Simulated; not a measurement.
# O10Sr2CsTa3, r2SCAN: a self-consistent calculation at fixed positions

Program: an electronic-structure code (development build), plane waves with its own PAW datasets. The cell is strained, with displaced atoms. It was generated, and needn't be a real material.

## Input

Lengths are in Å, energies in eV and positions fractional. Keys for the starting density, mixing and convergence are left out.

```yaml
crystal:
  lattice:
    - [3.97242108, 0.00828788, -0.01659077]
    - [0.00828788, 4.01748586, -0.0072475]
    - [-0.06610735, -0.0288783, 15.98505981]
  atoms:
    - { symbol: O, position: [0.98046604, 0.47230063, 0.2556651] }
    - { symbol: O, position: [0.51524883, 0.97660179, 0.26601602] }
    - { symbol: O, position: [0.99711223, 0.50865923, 0.73860514] }
    - { symbol: O, position: [0.52257975, 0.00310921, 0.74202117] }
    - { symbol: Sr, position: [0.52432204, 0.51254698, 0.1437485] }
    - { symbol: Sr, position: [0.51199547, 0.49612451, 0.85002648] }
    - { symbol: O, position: [0.99340605, 0.99845578, 0.40177008] }
    - { symbol: O, position: [0.00197498, 5.669e-05, 0.60430208] }
    - { symbol: Cs, position: [0.5162554, 0.49793412, 0.50062735] }
    - { symbol: Ta, position: [0.01141724, 0.97824751, 0.28207697] }
    - { symbol: Ta, position: [0.02382124, 0.01963331, 0.72121619] }
    - { symbol: O, position: [0.00840854, 0.00728293, 0.12767582] }
    - { symbol: O, position: [0.9844589, 0.98748763, 0.87234664] }
    - { symbol: O, position: [0.00082859, 0.50242766, 0.99918649] }
    - { symbol: O, position: [0.49499997, 0.01001368, 0.99969538] }
    - { symbol: Ta, position: [0.00414809, 0.99479775, 0.00096183] }
kpoints:
  mp_grid: { grid: [5, 5, 2], shift: [0.0, 0.5, 0.5] }
magnetization:
  spin_polarized: false
scf:
  occupations: { method: fermi_dirac }
  lower_state_search: "off"
hamiltonian:
  pseudopotentials: { kind: paw }
  xc: r2scan
basis:
  ecutwfc: 500
```

## Result

- Free energy: -48338.5745 eV per cell, -3021.1609 eV per atom (its zero depends on the PAW datasets)
- Energy extrapolated to zero smearing: -48338.5745 eV per cell
- Valence electrons: 128
- k-points at the start of the run: 25
- Spin: not polarised

Electrons near each atom are the smooth valence density's integral over a sphere (radii in Å: O 0.95, Sr 1.40, Cs 1.40, Ta 1.40). The spheres may overlap, only waves up to 11 Å⁻¹ are summed, and the values aren't ionic charges.

| Atom | Electrons |
|---|---|
| O 1 | 5.77 |
| O 2 | 5.80 |
| O 3 | 5.79 |
| O 4 | 5.81 |
| Sr 5 | 8.00 |
| Sr 6 | 8.01 |
| O 7 | 5.62 |
| O 8 | 5.65 |
| Cs 9 | 6.68 |
| Ta 10 | 11.52 |
| Ta 11 | 11.66 |
| O 12 | 5.71 |
| O 13 | 5.70 |
| O 14 | 5.80 |
| O 15 | 5.82 |
| Ta 16 | 11.68 |

Long-wave Fourier components of the smooth valence density, as the integral over the cell of the density times exp(-iG·r), in electrons:

| h k l | d, Å | Re | Im |
|---|---|---|---|
| 0 0 1 | 15.985 | 19.8 | 0.48 |
| 0 0 2 | 7.992 | -15.3 | 0.19 |
| 0 0 3 | 5.328 | 11.6 | -1.43 |
| 0 1 0 | 4.017 | 28.9 | 0.66 |
| 0 0 4 | 3.996 | 25.8 | -1.05 |
| 1 0 0 | 3.972 | 28.9 | 2.01 |
| 0 1 -1 | 3.900 | -0.80 | 0.28 |
| 0 1 1 | 3.893 | 2.80 | 0.27 |
| 1 0 -1 | 3.863 | 0.58 | 0.29 |
| 1 0 1 | 3.848 | 2.32 | 0.14 |
| 0 1 -2 | 3.595 | -3.85 | -1.21 |
| 0 1 2 | 3.584 | -5.63 | 0.86 |
| 1 0 -2 | 3.569 | -4.01 | 0.06 |
| 1 0 2 | 3.546 | -5.63 | -1.26 |

This state isn't known to be the ground state.
